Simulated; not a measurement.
# Cs2S6Y2Zn2, PBE: a self-consistent calculation at fixed positions

Program: an electronic-structure code (development build), plane waves with its own PAW datasets. The cell is a known structure type with other elements put in, then strained and with its atoms displaced. It was generated, and needn't be a real material.

## Input

Lengths are in Å, energies in eV and positions fractional. Keys for the starting density, mixing and convergence are left out.

```yaml
crystal:
  lattice:
    - [3.825833, -0.14044, -0.050325]
    - [2.181093, -7.815399, -0.114951]
    - [0.132816, -0.124093, -10.226315]
  atoms:
    - { symbol: Cs, position: [0.738202, 0.526548, 0.747718] }
    - { symbol: Cs, position: [0.244746, 0.486078, 0.255007] }
    - { symbol: S, position: [0.393286, 0.238765, 0.943846] }
    - { symbol: S, position: [0.604868, 0.76111, 0.440147] }
    - { symbol: S, position: [0.623795, 0.750891, 0.059512] }
    - { symbol: S, position: [0.393194, 0.232208, 0.559674] }
    - { symbol: "Y", position: [0.99407, 0.016413, 0.00352] }
    - { symbol: "Y", position: [0.026304, 0.992962, 0.502413] }
    - { symbol: S, position: [0.071766, 0.886015, 0.749717] }
    - { symbol: S, position: [0.956228, 0.103944, 0.248437] }
    - { symbol: Zn, position: [0.473306, 0.077411, 0.750672] }
    - { symbol: Zn, position: [0.530851, 0.923209, 0.251947] }
kpoints:
  mp_grid: { grid: [5, 3, 2], shift: [0.5, 0.0, 0.0] }
magnetization:
  spin_polarized: false
scf:
  occupations: { method: fermi_dirac }
  lower_state_search: "off"
hamiltonian:
  pseudopotentials: { kind: paw }
  xc: pbe
basis:
  ecutwfc: 420
```

## Result

- Free energy: -31106.7199 eV per cell, -2592.2267 eV per atom (its zero depends on the PAW datasets)
- Energy extrapolated to zero smearing: -31106.7199 eV per cell
- Valence electrons: 100
- k-points at the start of the run: 16
- Spin: not polarised

Electrons near each atom are the smooth valence density's integral over a sphere (radii in Å: Cs 1.40, S 1.32, Y 1.40, Zn 1.40). The spheres may overlap, only waves up to 11 Å⁻¹ are summed, and the values aren't ionic charges.

| Atom | Electrons |
|---|---|
| Cs 1 | 6.71 |
| Cs 2 | 6.71 |
| S 3 | 5.43 |
| S 4 | 5.45 |
| S 5 | 5.33 |
| S 6 | 5.41 |
| Y 7 | 8.94 |
| Y 8 | 8.98 |
| S 9 | 5.45 |
| S 10 | 5.51 |
| Zn 11 | 11.52 |
| Zn 12 | 11.57 |

Long-wave Fourier components of the smooth valence density, as its integral over the cell times exp(-iG·r), in electrons:

| h k l | d, Å | Re | Im |
|---|---|---|---|
| 0 0 1 | 10.222 | -0.35 | -0.19 |
| 0 1 0 | 7.729 | 33.8 | 0.33 |
| 0 1 1 | 6.232 | 9.04 | -1.40 |
| 0 1 -1 | 6.100 | -9.58 | -1.38 |
| 0 0 2 | 5.111 | -11.7 | -0.35 |
| 0 1 2 | 4.308 | 1.35 | -1.55 |
| 0 1 -2 | 4.220 | 1.58 | -0.60 |
| 0 2 0 | 3.864 | 19.0 | -2.20 |
| 1 1 0 | 3.769 | -8.92 | -1.41 |
| 1 0 0 | 3.647 | -9.99 | -0.93 |
| 0 2 1 | 3.642 | 10.5 | -2.81 |
| 0 2 -1 | 3.588 | -11.4 | -1.61 |
| 1 1 1 | 3.571 | -3.15 | 0.87 |
| 1 1 -1 | 3.502 | 3.37 | 0.25 |

This state isn't known to be the ground state.
